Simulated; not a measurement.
# Tl2Ti2P2S10, BLYP: a self-consistent calculation at fixed positions

Program: an electronic-structure code (development build), plane waves with its own PAW datasets. The cell is strained, with displaced atoms. It was generated, and needn't be a real material.

## Input

Lengths are in Å, energies in eV and positions fractional. Keys for the starting density, mixing and convergence are left out.

```yaml
crystal:
  lattice:
    - [6.207565, -0.020836, 0.013239]
    - [-0.259373, 7.097954, 0.067426]
    - [-1.165882, -2.49777, 8.431981]
  atoms:
    - { symbol: Tl, position: [0.269224, 0.329251, 0.543242] }
    - { symbol: Tl, position: [0.715266, 0.677801, 0.423314] }
    - { symbol: Ti, position: [0.5081, 0.304938, 0.019148] }
    - { symbol: Ti, position: [0.487334, 0.700921, 0.990173] }
    - { symbol: P, position: [0.751842, 0.077139, 0.276148] }
    - { symbol: P, position: [0.252795, 0.8869, 0.727122] }
    - { symbol: S, position: [0.384079, 0.025947, 0.157116] }
    - { symbol: S, position: [0.583831, 0.951265, 0.822754] }
    - { symbol: S, position: [0.361683, 0.553551, 0.125105] }
    - { symbol: S, position: [0.685595, 0.435632, 0.85531] }
    - { symbol: S, position: [0.843852, 0.307791, 0.191138] }
    - { symbol: S, position: [0.186613, 0.689689, 0.814813] }
    - { symbol: S, position: [0.147248, 0.153556, 0.83775] }
    - { symbol: S, position: [0.860949, 0.854404, 0.193323] }
    - { symbol: S, position: [0.763133, 0.184556, 0.514596] }
    - { symbol: S, position: [0.23662, 0.784974, 0.497339] }
kpoints:
  mp_grid: { grid: [3, 3, 2], shift: [0.0, 0.0, 0.5] }
magnetization:
  spin_polarized: false
scf:
  occupations: { method: fermi_dirac }
  lower_state_search: "off"
hamiltonian:
  pseudopotentials: { kind: paw }
  xc: blyp
basis:
  ecutwfc: 420
```

## Result

- Free energy: -38548.2892 eV per cell, -2409.2681 eV per atom (its zero depends on the PAW datasets)
- Energy extrapolated to zero smearing: -38548.2801 eV per cell
- Valence electrons: 120
- k-points at the start of the run: 9
- Spin: not polarised

Electrons near each atom are the smooth valence density's integral over a sphere (radii in Å: Tl 1.40, Ti 1.40, P 1.39, S 1.32). The spheres may overlap, only waves up to 11 Å⁻¹ are summed, and the values aren't ionic charges.

| Atom | Electrons |
|---|---|
| Tl 1 | 11.13 |
| Tl 2 | 11.19 |
| Ti 3 | 11.29 |
| Ti 4 | 11.47 |
| P 5 | 5.87 |
| P 6 | 6.06 |
| S 7 | 5.30 |
| S 8 | 5.43 |
| S 9 | 5.81 |
| S 10 | 5.32 |
| S 11 | 5.48 |
| S 12 | 5.85 |
| S 13 | 5.42 |
| S 14 | 5.83 |
| S 15 | 5.38 |
| S 16 | 5.50 |

Long-wave Fourier components of the smooth valence density, as its integral over the cell times exp(-iG·r), in electrons:

| h k l | d, Å | Re | Im |
|---|---|---|---|
| 0 0 1 | 8.458 | 9.37 | -2.19 |
| 0 1 0 | 6.823 | -4.49 | 1.52 |
| 0 1 -1 | 6.211 | -2.46 | -0.24 |
| 1 0 0 | 6.138 | -25.8 | -1.01 |
| 1 0 -1 | 5.348 | -37.4 | -0.94 |
| 1 -1 0 | 4.750 | 7.91 | 3.10 |
| 0 1 1 | 4.715 | -0.39 | -0.01 |
| 1 0 1 | 4.658 | -3.11 | -0.89 |
| 1 1 -1 | 4.445 | 9.69 | -4.15 |
| 1 1 0 | 4.397 | 5.55 | -1.88 |
| 1 -1 1 | 4.290 | -2.58 | -6.51 |
| 0 0 2 | 4.229 | 18.0 | 1.90 |
| 0 1 -2 | 4.141 | -4.64 | -2.04 |
| 1 -1 -1 | 4.008 | -6.28 | 2.55 |

This state isn't known to be the ground state.
